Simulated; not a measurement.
# In2Si4Lu4, r2SCAN: a self-consistent calculation at fixed positions

Program: an electronic-structure code (development build), plane waves with its own PAW datasets. The cell is a known structure type with other elements put in, then strained and with its atoms displaced. It was generated, and needn't be a real material.

## Input

Lengths are in Å, energies in eV and positions fractional. Keys for the starting density, mixing and convergence are left out.

```yaml
crystal:
  lattice:
    - [6.855592, -0.076859, 0.040106]
    - [-0.076859, 6.859896, -0.137943]
    - [0.025053, -0.086171, 4.447299]
  atoms:
    - { symbol: In, position: [0.992955, 0.007924, 0.999655] }
    - { symbol: In, position: [0.491247, 0.498254, 0.006674] }
    - { symbol: Si, position: [0.394797, 0.871125, 0.010106] }
    - { symbol: Si, position: [0.140681, 0.360585, 0.986227] }
    - { symbol: Si, position: [0.623938, 0.120152, 0.995643] }
    - { symbol: Si, position: [0.887055, 0.627958, 0.012462] }
    - { symbol: Lu, position: [0.176083, 0.667161, 0.493584] }
    - { symbol: Lu, position: [0.33397, 0.180923, 0.511469] }
    - { symbol: Lu, position: [0.830418, 0.319762, 0.510305] }
    - { symbol: Lu, position: [0.664868, 0.821689, 0.538544] }
kpoints:
  mp_grid: { grid: [3, 3, 4], shift: [0.0, 0.5, 0.0] }
magnetization:
  spin_polarized: false
scf:
  occupations: { method: fermi_dirac }
  lower_state_search: "off"
hamiltonian:
  pseudopotentials: { kind: paw }
  xc: r2scan
basis:
  ecutwfc: 500
```

## Result

- Free energy: -72760.1098 eV per cell, -7276.0110 eV per atom (its zero depends on the PAW datasets)
- Energy extrapolated to zero smearing: -72760.0423 eV per cell
- Valence electrons: 142
- k-points at the start of the run: 19
- Spin: not polarised

Electrons near each atom are the smooth valence density's integral over a sphere (radii in Å: In 1.40, Si 1.40, Lu 1.40). The spheres may overlap, only waves up to 11 Å⁻¹ are summed, and the values aren't ionic charges.

| Atom | Electrons |
|---|---|
| In 1 | 11.61 |
| In 2 | 11.64 |
| Si 3 | 3.52 |
| Si 4 | 3.50 |
| Si 5 | 3.54 |
| Si 6 | 3.37 |
| Lu 7 | 22.86 |
| Lu 8 | 22.90 |
| Lu 9 | 22.85 |
| Lu 10 | 22.89 |

Long-wave Fourier components of the smooth valence density, as its integral over the cell times exp(-iG·r), in electrons:

| h k l | d, Å | Re | Im |
|---|---|---|---|
| 0 1 0 | 6.855 | -1.24 | -1.76 |
| 1 0 0 | 6.854 | -2.21 | -0.76 |
| 1 -1 0 | 4.901 | -2.57 | 4.71 |
| 1 1 0 | 4.794 | -2.83 | 1.57 |
| 0 0 1 | 4.444 | -52.7 | 6.50 |
| 0 1 -1 | 3.798 | 2.45 | -2.07 |
| 1 0 1 | 3.748 | -3.41 | -1.62 |
| 1 0 -1 | 3.711 | 5.55 | 3.12 |
| 0 1 1 | 3.664 | 0.90 | 3.55 |
| 0 2 0 | 3.427 | -27.9 | -2.04 |
| 2 0 0 | 3.427 | -21.6 | 2.36 |
| 1 -1 1 | 3.353 | 27.2 | 1.78 |
| 1 1 -1 | 3.292 | 26.5 | 5.70 |
| 1 -1 -1 | 3.235 | 32.3 | -3.19 |

This state isn't known to be the ground state.
